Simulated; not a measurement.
# Cu2Si2Sr, r2SCAN with spin-orbit coupling: a self-consistent calculation at fixed positions

Program: an electronic-structure code (development build), plane waves with its own PAW datasets. The cell matches entry 7222656 of the Crystallography Open Database, at 0.986 times its volume per atom.

## Input

Lengths are in Å, energies in eV and positions fractional. Keys for the starting density, mixing and convergence are left out.

```yaml
crystal:
  lattice:
    - [0.0, 4.179876, 0.0]
    - [4.179876, 0.0, 0.0]
    - [2.089938, 2.089938, -4.976042]
  atoms:
    - { symbol: Cu, position: [0.75, 0.25, 0.5], spin: 1, spin_axis: [0.3611, 0.3611, -0.85977] }
    - { symbol: Cu, position: [0.25, 0.75, 0.5], spin: 1, spin_axis: [0.3611, 0.3611, -0.85977] }
    - { symbol: Si, position: [0.379, 0.379, 0.242] }
    - { symbol: Si, position: [0.621, 0.621, 0.758] }
    - { symbol: Sr, position: [0.0, 0.0, 0.0] }
kpoints:
  mp_grid: { grid: [5, 5, 4], shift: [0.0, 0.0, 0.0] }
magnetization:
  noncollinear: true
  spin_orbit: true
scf:
  occupations: { method: fermi_dirac, width: 0.0589 }
hamiltonian:
  pseudopotentials: { kind: paw_fr }
  xc: r2scan
basis:
  ecutwfc: 500
```

## Result

- Free energy: -18089.4602 eV per cell, -3617.8920 eV per atom (its zero depends on the PAW datasets)
- Energy extrapolated to zero smearing: -18089.4489 eV per cell
- Valence electrons: 56
- k-points at the start of the run: 33
- Spin: spinor wavefunctions, with every site's spin moment under 0.01 μB

Electrons near each atom are the smooth valence density's integral over a sphere (radii in Å: Cu 1.40, Si 1.40, Sr 1.40). The spheres may overlap, only waves up to 11 Å⁻¹ are summed, and the values aren't ionic charges.

| Atom | Electrons |
|---|---|
| Cu 1 | 18.72 |
| Cu 2 | 18.72 |
| Si 3 | 3.56 |
| Si 4 | 3.56 |
| Sr 5 | 8.16 |

Long-wave Fourier components of the smooth valence density, as its integral over the cell times exp(-iG·r), in electrons:

| h k l | d, Å | Re | Im |
|---|---|---|---|
| 0 0 1 | 4.976 | -26.7 | 0.00 |
| 0 1 0 | 3.854 | 3.26 | 0.00 |
| 0 1 1 | 3.854 | 3.26 | 0.00 |
| 1 0 0 | 3.854 | 3.26 | 0.00 |
| 1 0 1 | 3.854 | 3.26 | 0.00 |
| 1 1 1 | 2.956 | -22.4 | 0.00 |
| 1 -1 0 | 2.956 | -22.4 | 0.00 |
| 0 1 2 | 2.599 | 4.63 | 0.00 |
| 0 1 -1 | 2.599 | 4.63 | 0.00 |
| 1 0 2 | 2.599 | 4.63 | 0.00 |
| 1 0 -1 | 2.599 | 4.63 | 0.00 |
| 1 1 0 | 2.541 | 30.5 | 0.00 |
| 1 1 2 | 2.541 | 30.5 | 0.00 |
| 1 -1 1 | 2.541 | 30.5 | 0.00 |

This state isn't known to be the ground state.
